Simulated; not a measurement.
# Ce4Rh4Sb4, PBE: a self-consistent calculation at fixed positions

Program: an electronic-structure code (development build), plane waves with its own PAW datasets. The cell is strained, with displaced atoms. It was generated, and needn't be a real material.

## Input

Lengths are in Å, energies in eV and positions fractional. Keys for the starting density, mixing and convergence are left out.

```yaml
crystal:
  lattice:
    - [7.313614, 0.066981, -0.136561]
    - [0.041739, 4.546759, -0.081147]
    - [-0.144933, -0.138204, 7.863189]
  atoms:
    - { symbol: Ce, position: [0.022005, 0.268886, 0.690531] }
    - { symbol: Ce, position: [0.482941, 0.762572, 0.202119] }
    - { symbol: Ce, position: [0.500386, 0.255129, 0.792922] }
    - { symbol: Ce, position: [5.2e-05, 0.763426, 0.31918] }
    - { symbol: Rh, position: [0.311918, 0.201339, 0.449069] }
    - { symbol: Rh, position: [0.196669, 0.753918, 0.911492] }
    - { symbol: Rh, position: [0.78373, 0.274237, 0.066811] }
    - { symbol: Rh, position: [0.718382, 0.732637, 0.584179] }
    - { symbol: Sb, position: [0.158454, 0.258131, 0.074127] }
    - { symbol: Sb, position: [0.300204, 0.783192, 0.581487] }
    - { symbol: Sb, position: [0.671502, 0.27201, 0.410698] }
    - { symbol: Sb, position: [0.834218, 0.697539, 0.911796] }
kpoints:
  mp_grid: { grid: [3, 4, 3], shift: [0.0, 0.5, 0.5] }
magnetization:
  spin_polarized: false
scf:
  occupations: { method: fermi_dirac }
  lower_state_search: "off"
hamiltonian:
  pseudopotentials: { kind: paw }
  xc: pbe
basis:
  ecutwfc: 420
```

## Result

- Free energy: -77860.4299 eV per cell, -6488.3692 eV per atom (its zero depends on the PAW datasets)
- Energy extrapolated to zero smearing: -77860.1049 eV per cell
- Valence electrons: 176
- k-points at the start of the run: 18
- Spin: not polarised

Electrons near each atom are the smooth valence density's integral over a sphere (radii in Å: Ce 1.40, Rh 1.40, Sb 1.40). The spheres may overlap, only waves up to 11 Å⁻¹ are summed, and the values aren't ionic charges.

| Atom | Electrons |
|---|---|
| Ce 1 | 9.47 |
| Ce 2 | 9.36 |
| Ce 3 | 9.39 |
| Ce 4 | 9.39 |
| Rh 5 | 16.69 |
| Rh 6 | 16.43 |
| Rh 7 | 16.44 |
| Rh 8 | 16.37 |
| Sb 9 | 13.33 |
| Sb 10 | 13.70 |
| Sb 11 | 13.40 |
| Sb 12 | 13.48 |

Long-wave Fourier components of the smooth valence density, as its integral over the cell times exp(-iG·r), in electrons:

| h k l | d, Å | Re | Im |
|---|---|---|---|
| 0 0 1 | 7.856 | -2.75 | 5.76 |
| 1 0 0 | 7.309 | 2.97 | -1.65 |
| 1 0 -1 | 5.452 | 19.6 | -0.30 |
| 1 0 1 | 5.256 | 25.7 | 5.88 |
| 0 1 0 | 4.544 | -2.57 | -0.05 |
| 0 1 -1 | 3.994 | 10.5 | 1.25 |
| 0 0 2 | 3.928 | 32.2 | 0.11 |
| 1 1 0 | 3.889 | -1.98 | -8.22 |
| 0 1 1 | 3.875 | -26.6 | -4.02 |
| 1 -1 0 | 3.829 | -6.12 | -17.9 |
| 2 0 0 | 3.655 | -40.5 | -2.09 |
| 1 1 -1 | 3.556 | 11.6 | 3.91 |
| 1 0 -2 | 3.514 | -2.31 | -1.87 |
| 1 -1 1 | 3.456 | -9.04 | 8.91 |

This state isn't known to be the ground state.
